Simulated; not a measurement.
# ErO5, a composed functional: a self-consistent calculation at fixed positions

Program: an electronic-structure code (development build), plane waves with its own PAW datasets. The system is an isolated atom, molecule or cluster in a periodic box.

## Input

Lengths are in Å, energies in eV and positions fractional. Keys for the starting density, mixing and convergence are left out.

```yaml
crystal:
  lattice:
    - [12.868831, 0.0, 0.0]
    - [0.0, 12.693243, 0.0]
    - [0.0, 0.0, 12.225353]
  atoms:
    - { symbol: Er, position: [0.501050059, 0.513297641, 0.462368769], spin: 3 }
    - { symbol: O, position: [0.502243514, 0.652131794, 0.361181862] }
    - { symbol: O, position: [0.576087175, 0.347868206, 0.416016698] }
    - { symbol: O, position: [0.41781957, 0.519086929, 0.638818138] }
    - { symbol: O, position: [0.343121732, 0.450296227, 0.403773866] }
    - { symbol: O, position: [0.656878268, 0.558869271, 0.550575557] }
kpoints:
  mp_grid: { grid: [1, 1, 1], shift: [0.0, 0.0, 0.0] }
magnetization:
  spin_polarized: true
scf:
  occupations: { method: fermi_dirac }
hamiltonian:
  pseudopotentials: { kind: paw }
  xc: { exchange: r2scan, correlation: pbe }
basis:
  ecutwfc: 500
```

## Result

- Free energy: -14924.3321 eV per cell, -2487.3887 eV per atom (its zero depends on the PAW datasets)
- Energy extrapolated to zero smearing: -14924.2815 eV per cell
- Valence electrons: 52
- k-points at the start of the run: 1
- Spin: collinear
- Total spin moment of the cell: about 10.0 μB

Electrons near each atom are the smooth valence density's integral over a sphere (radii in Å: Er 1.40, O 0.95). The spheres may overlap, only waves up to 11 Å⁻¹ are summed, and the values aren't ionic charges. The spin moments are the program's own, from other spheres that don't overlap.

| Atom | Electrons | Spin moment, μB |
|---|---|---|
| Er 1 | 19.82 | 2.94 |
| O 2 | 5.36 | 0.99 |
| O 3 | 5.24 | 1.33 |
| O 4 | 5.22 | 1.38 |
| O 5 | 5.24 | 1.36 |
| O 6 | 5.22 | 1.40 |

Long-wave Fourier components of the smooth valence density, as its integral over the cell times exp(-iG·r), in electrons:

| h k l | d, Å | Re | Im |
|---|---|---|---|
| 1 0 0 | 12.869 | -43.9 | 0.01 |
| 0 1 0 | 12.693 | -44.8 | 2.84 |
| 0 0 1 | 12.225 | -43.6 | -9.48 |
| 1 1 0 | 9.037 | 36.8 | -1.81 |
| 1 -1 0 | 9.037 | 38.5 | 4.39 |
| 1 0 1 | 8.863 | 36.2 | 7.54 |
| 1 0 -1 | 8.863 | 37.5 | -10.2 |
| 0 1 1 | 8.805 | 37.6 | 4.40 |
| 0 1 -1 | 8.805 | 38.6 | -7.52 |
| 1 1 1 | 7.267 | -30.9 | -4.22 |
| 1 1 -1 | 7.267 | -31.7 | 7.94 |
| 1 -1 1 | 7.267 | -31.4 | -6.66 |
| 1 -1 -1 | 7.267 | -34.6 | 3.53 |
| 2 0 0 | 6.434 | 26.5 | -0.19 |

This state isn't known to be the ground state.
